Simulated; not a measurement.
# W2Pb2Br2O8, r2SCAN: a self-consistent calculation at fixed positions

Program: an electronic-structure code (development build), plane waves with its own PAW datasets. The cell is a known structure type with other elements put in, at an estimated volume. It was generated, and needn't be a real material.

## Input

Lengths are in Å, energies in eV and positions fractional. Keys for the starting density, mixing and convergence are left out.

```yaml
crystal:
  lattice:
    - [5.839943, 0.0, 0.0]
    - [0.0, 9.704689, 0.0]
    - [0.0, 0.0, 4.591346]
  atoms:
    - { symbol: W, position: [0.0, 0.13176, 0.24821] }
    - { symbol: W, position: [0.5, 0.86824, 0.74821] }
    - { symbol: Pb, position: [0.5, 0.32266, 0.7156] }
    - { symbol: Pb, position: [0.0, 0.67734, 0.2156] }
    - { symbol: Br, position: [0.5, 0.5359, 0.1625] }
    - { symbol: Br, position: [0.0, 0.4641, 0.6625] }
    - { symbol: O, position: [0.0, 0.9567, 0.143] }
    - { symbol: O, position: [0.5, 0.0433, 0.643] }
    - { symbol: O, position: [0.2526, 0.2225, 0.139] }
    - { symbol: O, position: [0.2474, 0.7775, 0.639] }
    - { symbol: O, position: [0.7474, 0.2225, 0.139] }
    - { symbol: O, position: [0.7526, 0.7775, 0.639] }
    - { symbol: O, position: [0.0, 0.133, 0.622] }
    - { symbol: O, position: [0.5, 0.867, 0.122] }
kpoints:
  mp_grid: { grid: [3, 2, 4], shift: [0.5, 0.0, 0.5] }
magnetization:
  spin_polarized: false
scf:
  occupations: { method: fermi_dirac }
  lower_state_search: "off"
hamiltonian:
  pseudopotentials: { kind: paw }
  xc: r2scan
basis:
  ecutwfc: 500
```

## Result

- Free energy: -54770.9784 eV per cell, -3912.2127 eV per atom (its zero depends on the PAW datasets)
- Energy extrapolated to zero smearing: -54770.7679 eV per cell
- Valence electrons: 118
- k-points at the start of the run: 8
- Spin: not polarised

Electrons near each atom are the smooth valence density's integral over a sphere (radii in Å: W 1.40, Pb 1.40, Br 1.40, O 0.95). The spheres may overlap, only waves up to 11 Å⁻¹ are summed, and the values aren't ionic charges.

| Atom | Electrons |
|---|---|
| W 1 | 14.24 |
| W 2 | 14.24 |
| Pb 3 | 11.66 |
| Pb 4 | 11.66 |
| Br 5 | 6.04 |
| Br 6 | 6.04 |
| O 7 | 5.71 |
| O 8 | 5.71 |
| O 9 | 5.71 |
| O 10 | 5.71 |
| O 11 | 5.71 |
| O 12 | 5.71 |
| O 13 | 5.77 |
| O 14 | 5.77 |

Long-wave Fourier components of the smooth valence density, as its integral over the cell times exp(-iG·r), in electrons:

| h k l | d, Å | Re | Im |
|---|---|---|---|
| 0 1 0 | 9.705 | 16.8 | 0.00 |
| 1 1 0 | 5.004 | 0.00 | -3.48 |
| 1 -1 0 | 5.004 | 0.00 | 3.48 |
| 0 2 0 | 4.852 | -17.7 | 0.00 |
| 0 1 1 | 4.150 | -3.73 | -1.35 |
| 0 1 -1 | 4.150 | 3.73 | -1.35 |
| 1 2 0 | 3.732 | 0.00 | -32.6 |
| 1 -2 0 | 3.732 | 0.00 | 32.6 |
| 1 0 1 | 3.609 | -1.22 | -28.0 |
| 1 0 -1 | 3.609 | -1.22 | 28.0 |
| 1 1 1 | 3.383 | 3.12 | -12.2 |
| 1 1 -1 | 3.383 | 3.12 | 12.2 |
| 1 -1 1 | 3.383 | 3.12 | -12.2 |
| 1 -1 -1 | 3.383 | 3.12 | 12.2 |

This state isn't known to be the ground state.
